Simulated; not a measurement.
# Br2Sm2Cl2, a composed functional: a self-consistent calculation at fixed positions

Program: an electronic-structure code (development build), plane waves with its own PAW datasets. The cell is a known structure type with other elements put in, at an estimated volume. It was generated, and needn't be a real material.

## Input

Lengths are in Å, energies in eV and positions fractional. Keys for the starting density, mixing and convergence are left out.

```yaml
crystal:
  lattice:
    - [4.27512819, 0.0, 0.0]
    - [0.0, 4.27512819, 0.0]
    - [0.0, 0.0, 7.21938661]
  atoms:
    - { symbol: Br, position: [0.0, 0.0, 0.0] }
    - { symbol: Br, position: [0.5, 0.5, 0.0] }
    - { symbol: Sm, position: [0.0, 0.5, 0.17] }
    - { symbol: Sm, position: [0.5, 0.0, 0.83] }
    - { symbol: Cl, position: [0.0, 0.5, 0.63] }
    - { symbol: Cl, position: [0.5, 0.0, 0.37] }
kpoints:
  mp_grid: { grid: [4, 4, 3], shift: [0.5, 0.5, 0.5] }
magnetization:
  spin_polarized: false
scf:
  occupations: { method: fermi_dirac }
  lower_state_search: "off"
hamiltonian:
  pseudopotentials: { kind: paw }
  xc: { exchange: { b88: 0.42, rpbe: 0.58 }, correlation: pbe }
basis:
  ecutwfc: 420
```

## Result

- Free energy: -24269.6173 eV per cell, -4044.9362 eV per atom (its zero depends on the PAW datasets)
- Energy extrapolated to zero smearing: -24268.9804 eV per cell
- Valence electrons: 60
- k-points at the start of the run: 6
- Spin: not polarised

Electrons near each atom are the smooth valence density's integral over a sphere (radii in Å: Br 1.40, Sm 1.40, Cl 1.28). The spheres may overlap, only waves up to 11 Å⁻¹ are summed, and the values aren't ionic charges.

| Atom | Electrons |
|---|---|
| Br 1 | 6.88 |
| Br 2 | 6.88 |
| Sm 3 | 14.28 |
| Sm 4 | 14.28 |
| Cl 5 | 6.20 |
| Cl 6 | 6.20 |

Long-wave Fourier components of the smooth valence density, as its integral over the cell times exp(-iG·r), in electrons:

| h k l | d, Å | Re | Im |
|---|---|---|---|
| 0 0 1 | 7.219 | 16.9 | 0.00 |
| 0 1 1 | 3.679 | 0.00 | 11.6 |
| 0 1 -1 | 3.679 | 0.00 | -11.6 |
| 1 0 1 | 3.679 | 0.00 | -11.6 |
| 1 0 -1 | 3.679 | 0.00 | 11.6 |
| 0 0 2 | 3.610 | -3.61 | 0.00 |
| 1 1 0 | 3.023 | -19.0 | 0.00 |
| 1 -1 0 | 3.023 | -19.0 | 0.00 |
| 1 1 1 | 2.788 | 1.38 | 0.00 |
| 1 1 -1 | 2.788 | 1.38 | 0.00 |
| 1 -1 1 | 2.788 | 1.38 | 0.00 |
| 1 -1 -1 | 2.788 | 1.38 | 0.00 |
| 0 1 2 | 2.758 | 0.00 | 20.0 |
| 0 1 -2 | 2.758 | 0.00 | -20.0 |

This state isn't known to be the ground state.
